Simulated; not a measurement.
# AlPt3, LDA: a self-consistent calculation at fixed positions

Program: an electronic-structure code (development build), plane waves with its own PAW datasets. The cell is a known structure type with other elements put in, then strained and with its atoms displaced. It was generated, and needn't be a real material.

## Input

Lengths are in Å, energies in eV and positions fractional. Keys for the starting density, mixing and convergence are left out.

```yaml
crystal:
  lattice:
    - [3.860902, -0.012562, 0.097625]
    - [-0.012562, 3.798755, 0.093554]
    - [0.097625, 0.093554, 3.710484]
  atoms:
    - { symbol: Al, position: [0.013431, 0.105729, 0.991271] }
    - { symbol: Pt, position: [0.049332, 0.515426, 0.464952] }
    - { symbol: Pt, position: [0.448615, 0.051949, 0.549614] }
    - { symbol: Pt, position: [0.56558, 0.476911, 0.010662] }
kpoints:
  mp_grid: { grid: [5, 5, 5], shift: [0.5, 0.0, 0.5] }
magnetization:
  spin_polarized: false
scf:
  occupations: { method: fermi_dirac }
  lower_state_search: "off"
hamiltonian:
  pseudopotentials: { kind: paw }
  xc: lda
basis:
  ecutwfc: 420
```

## Result

- Free energy: -37248.2705 eV per cell, -9312.0676 eV per atom (its zero depends on the PAW datasets)
- Energy extrapolated to zero smearing: -37248.2306 eV per cell
- Valence electrons: 57
- k-points at the start of the run: 63
- Spin: not polarised

Electrons near each atom are the smooth valence density's integral over a sphere (radii in Å: Al 1.40, Pt 1.40). The spheres may overlap, only waves up to 11 Å⁻¹ are summed, and the values aren't ionic charges.

| Atom | Electrons |
|---|---|
| Al 1 | 3.20 |
| Pt 2 | 17.59 |
| Pt 3 | 17.61 |
| Pt 4 | 17.60 |

Long-wave Fourier components of the smooth valence density, as its integral over the cell times exp(-iG·r), in electrons:

| h k l | d, Å | Re | Im |
|---|---|---|---|
| 1 0 0 | 3.857 | -10.8 | -3.01 |
| 0 1 0 | 3.795 | -12.6 | -5.53 |
| 0 0 1 | 3.703 | -10.8 | 0.36 |
| 1 0 1 | 2.743 | -8.43 | 5.60 |
| 0 1 1 | 2.720 | -7.71 | 6.11 |
| 1 -1 0 | 2.717 | -8.87 | -8.90 |
| 1 1 0 | 2.694 | -9.10 | 1.01 |
| 1 0 -1 | 2.605 | -9.17 | 13.5 |
| 0 1 -1 | 2.587 | -9.42 | -4.96 |
| 1 1 1 | 2.257 | 22.2 | -6.37 |
| 1 -1 1 | 2.191 | 20.3 | -1.84 |
| 1 -1 -1 | 2.190 | 17.3 | -0.57 |
| 1 1 -1 | 2.108 | 18.9 | -3.29 |
| 2 0 0 | 1.928 | 13.4 | -4.24 |

This state isn't known to be the ground state.
